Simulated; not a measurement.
# SnTe, a composed functional: a self-consistent calculation at fixed positions

Program: an electronic-structure code (development build), plane waves with its own PAW datasets. The cell is a known structure type with other elements put in, at an estimated volume. It was generated, and needn't be a real material.

## Input

Lengths are in Å, energies in eV and positions fractional. Keys for the starting density, mixing and convergence are left out.

```yaml
crystal:
  lattice:
    - [4.39877, 2.539631, 3.727771]
    - [-4.39877, 2.539631, 3.727771]
    - [0.0, -5.079262, 3.727771]
  atoms:
    - { symbol: Sn, position: [0.2383, 0.2383, 0.2383] }
    - { symbol: Te, position: [0.7617, 0.7617, 0.7617] }
kpoints:
  mp_grid: { grid: [3, 3, 3], shift: [0.5, 0.5, 0.5] }
magnetization:
  spin_polarized: false
scf:
  occupations: { method: gaussian, width: 0.0592 }
  lower_state_search: "off"
hamiltonian:
  pseudopotentials: { kind: paw }
  xc:
    exchange: { pbe: { weight: 1.0, kappa: 1.199, mu: 0.1301 } }
    correlation: pbesol
basis:
  ecutwfc: 420
```

## Result

- Free energy: -12862.4335 eV per cell, -6431.2167 eV per atom (its zero depends on the PAW datasets)
- Energy extrapolated to zero smearing: -12862.4289 eV per cell
- Valence electrons: 30
- k-points at the start of the run: 6
- Spin: not polarised

Electrons near each atom are the smooth valence density's integral over a sphere (radii in Å: Sn 1.40, Te 1.40). The spheres may overlap, only waves up to 11 Å⁻¹ are summed, and the values aren't ionic charges.

| Atom | Electrons |
|---|---|
| Sn 1 | 11.83 |
| Te 2 | 13.86 |

Long-wave Fourier components of the smooth valence density, as its integral over the cell times exp(-iG·r), in electrons:

| h k l | d, Å | Re | Im |
|---|---|---|---|
| 0 0 1 | 6.296 | 1.92 | 2.29 |
| 0 1 0 | 6.296 | 1.92 | 2.29 |
| 1 0 0 | 6.296 | 1.92 | 2.29 |
| 0 1 1 | 4.508 | -22.4 | 0.28 |
| 1 0 1 | 4.508 | -22.4 | 0.28 |
| 1 1 0 | 4.508 | -22.4 | 0.28 |
| 0 1 -1 | 4.399 | 22.4 | 0.00 |
| 1 0 -1 | 4.399 | 22.4 | 0.00 |
| 1 -1 0 | 4.399 | 22.4 | 0.00 |
| 1 1 1 | 3.728 | -4.45 | -1.49 |
| 1 1 -1 | 3.606 | 1.45 | 1.47 |
| 1 -1 1 | 3.606 | 1.45 | 1.47 |
| 1 -1 -1 | 3.606 | 1.45 | -1.47 |
| 0 0 2 | 3.148 | -17.9 | 0.19 |

This state isn't known to be the ground state.
